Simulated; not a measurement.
# O2Rh4P4As, PBE: a self-consistent calculation at fixed positions

Program: an electronic-structure code (development build), plane waves with its own PAW datasets. The cell is a crystal's, with a point defect. It was generated, and needn't be a real material.

## Input

Lengths are in Å, energies in eV and positions fractional. Keys for the starting density, mixing and convergence are left out.

```yaml
crystal:
  lattice:
    - [-1.84755, 1.845414, 6.074168]
    - [3.592467, -0.001107, -0.030366]
    - [-0.002214, 7.124219, 0.076335]
  atoms:
    - { symbol: O, position: [0.996693, 0.005628, 0.988862] }
    - { symbol: O, position: [0.005613, 0.99153, 0.509415] }
    - { symbol: Rh, position: [0.508735, 0.221538, 0.623205] }
    - { symbol: Rh, position: [0.495379, 0.278887, 0.14633] }
    - { symbol: Rh, position: [0.493004, 0.739189, 0.880134] }
    - { symbol: Rh, position: [0.514129, 0.755289, 0.363224] }
    - { symbol: P, position: [0.720889, 0.355672, 0.324158] }
    - { symbol: P, position: [0.720438, 0.347145, 0.824892] }
    - { symbol: P, position: [0.288269, 0.631324, 0.16116] }
    - { symbol: P, position: [0.264135, 0.64928, 0.692327] }
    - { symbol: As, position: [0.949917, 0.026027, 0.32153] }
kpoints:
  mp_grid: { grid: [3, 5, 3], shift: [0.5, 0.0, 0.5] }
magnetization:
  spin_polarized: false
scf:
  occupations: { method: fermi_dirac }
  lower_state_search: "off"
hamiltonian:
  pseudopotentials: { kind: paw }
  xc: pbe
basis:
  ecutwfc: 420
```

## Result

- Free energy: -34617.5336 eV per cell, -3147.0485 eV per atom (its zero depends on the PAW datasets)
- Energy extrapolated to zero smearing: -34617.4538 eV per cell
- Valence electrons: 115
- k-points at the start of the run: 23
- Spin: not polarised

Electrons near each atom are the smooth valence density's integral over a sphere (radii in Å: O 0.95, Rh 1.40, P 1.39, As 1.40). The spheres may overlap, only waves up to 11 Å⁻¹ are summed, and the values aren't ionic charges.

| Atom | Electrons |
|---|---|
| O 1 | 5.33 |
| O 2 | 5.94 |
| Rh 3 | 17.16 |
| Rh 4 | 17.37 |
| Rh 5 | 17.28 |
| Rh 6 | 17.32 |
| P 7 | 6.15 |
| P 8 | 5.05 |
| P 9 | 5.87 |
| P 10 | 4.88 |
| As 11 | 15.83 |

Long-wave Fourier components of the smooth valence density, as its integral over the cell times exp(-iG·r), in electrons:

| h k l | d, Å | Re | Im |
|---|---|---|---|
| 0 0 1 | 6.793 | -5.61 | -13.7 |
| 1 0 0 | 6.038 | -38.6 | 5.07 |
| 1 0 1 | 5.392 | -0.64 | -11.5 |
| 1 0 -1 | 3.959 | -8.57 | 3.05 |
| 1 -1 0 | 3.459 | 13.8 | 5.45 |
| 1 0 2 | 3.436 | -1.87 | 5.52 |
| 0 1 0 | 3.427 | 14.3 | -1.49 |
| 0 0 2 | 3.397 | -6.07 | 8.81 |
| 1 -1 1 | 3.190 | 3.21 | -11.0 |
| 0 1 1 | 3.177 | -10.1 | -3.57 |
| 2 0 1 | 3.131 | 1.02 | -7.29 |
| 2 0 0 | 3.019 | 53.2 | 4.09 |
| 1 -1 -1 | 2.985 | -4.94 | 12.5 |
| 0 1 -1 | 2.955 | -5.94 | 8.31 |

This state isn't known to be the ground state.
